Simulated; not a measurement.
# As3Mn3Rh3, PBE: a self-consistent calculation at fixed positions

Program: an electronic-structure code (development build), plane waves with its own PAW datasets. The cell is a crystal's, with a point defect. It was generated, and needn't be a real material.

## Input

Lengths are in Å, energies in eV and positions fractional. Keys for the starting density, mixing and convergence are left out.

```yaml
crystal:
  lattice:
    - [6.270607, -0.046879, 0.047044]
    - [-3.175902, 5.631912, 0.076877]
    - [0.026955, 0.066425, 3.626706]
  atoms:
    - { symbol: As, position: [0.584072, 0.945021, 0.505789] }
    - { symbol: Mn, position: [0.379875, 0.422008, 0.430587] }
    - { symbol: Mn, position: [0.97581, 0.568189, 0.537764] }
    - { symbol: Rh, position: [0.250633, 0.013491, 0.001701] }
    - { symbol: Rh, position: [0.761783, 0.753733, 0.969971] }
    - { symbol: Rh, position: [0.997213, 0.281398, 0.965759] }
    - { symbol: As, position: [0.991589, 0.011481, 0.494315] }
    - { symbol: As, position: [0.370134, 0.661206, 0.027638] }
    - { symbol: Mn, position: [0.672608, 0.325784, 0.012689] }
kpoints:
  mp_grid: { grid: [4, 3, 5], shift: [0.5, 0.5, 0.5] }
magnetization:
  spin_polarized: false
scf:
  occupations: { method: fermi_dirac }
  lower_state_search: "off"
hamiltonian:
  pseudopotentials: { kind: paw }
  xc: pbe
basis:
  ecutwfc: 420
```

## Result

- Free energy: -45468.5210 eV per cell, -5052.0579 eV per atom (its zero depends on the PAW datasets)
- Energy extrapolated to zero smearing: -45468.3153 eV per cell
- Valence electrons: 141
- k-points at the start of the run: 30
- Spin: not polarised

Electrons near each atom are the smooth valence density's integral over a sphere (radii in Å: As 1.40, Mn 1.40, Rh 1.40). The spheres may overlap, only waves up to 11 Å⁻¹ are summed, and the values aren't ionic charges.

| Atom | Electrons |
|---|---|
| As 1 | 14.30 |
| Mn 2 | 14.78 |
| Mn 3 | 14.45 |
| Rh 4 | 16.46 |
| Rh 5 | 16.84 |
| Rh 6 | 16.71 |
| As 7 | 14.93 |
| As 8 | 14.98 |
| Mn 9 | 14.92 |

Long-wave Fourier components of the smooth valence density, as the integral over the cell of the density times exp(-iG·r), in electrons:

| h k l | d, Å | Re | Im |
|---|---|---|---|
| 0 1 0 | 5.605 | 0.51 | 1.01 |
| 1 -1 0 | 5.508 | 8.10 | 8.43 |
| 1 0 0 | 5.437 | 5.71 | 2.61 |
| 0 0 1 | 3.625 | 14.8 | -0.26 |
| 1 -2 0 | 3.232 | 13.9 | -8.22 |
| 1 1 0 | 3.189 | 0.00 | -8.32 |
| 2 -1 0 | 3.135 | 5.72 | -9.93 |
| 0 1 1 | 3.095 | -5.37 | -1.40 |
| 1 0 1 | 3.060 | -11.3 | 10.4 |
| 1 -1 -1 | 3.034 | -4.51 | -1.30 |
| 1 -1 1 | 3.022 | -2.43 | -10.3 |
| 0 1 -1 | 2.994 | -0.72 | -6.25 |
| 1 0 -1 | 2.974 | 1.38 | -7.72 |
| 0 2 0 | 2.803 | 9.56 | 7.69 |

This state isn't known to be the ground state. Spin polarisation was switched off, and a magnetic state may lie much lower.
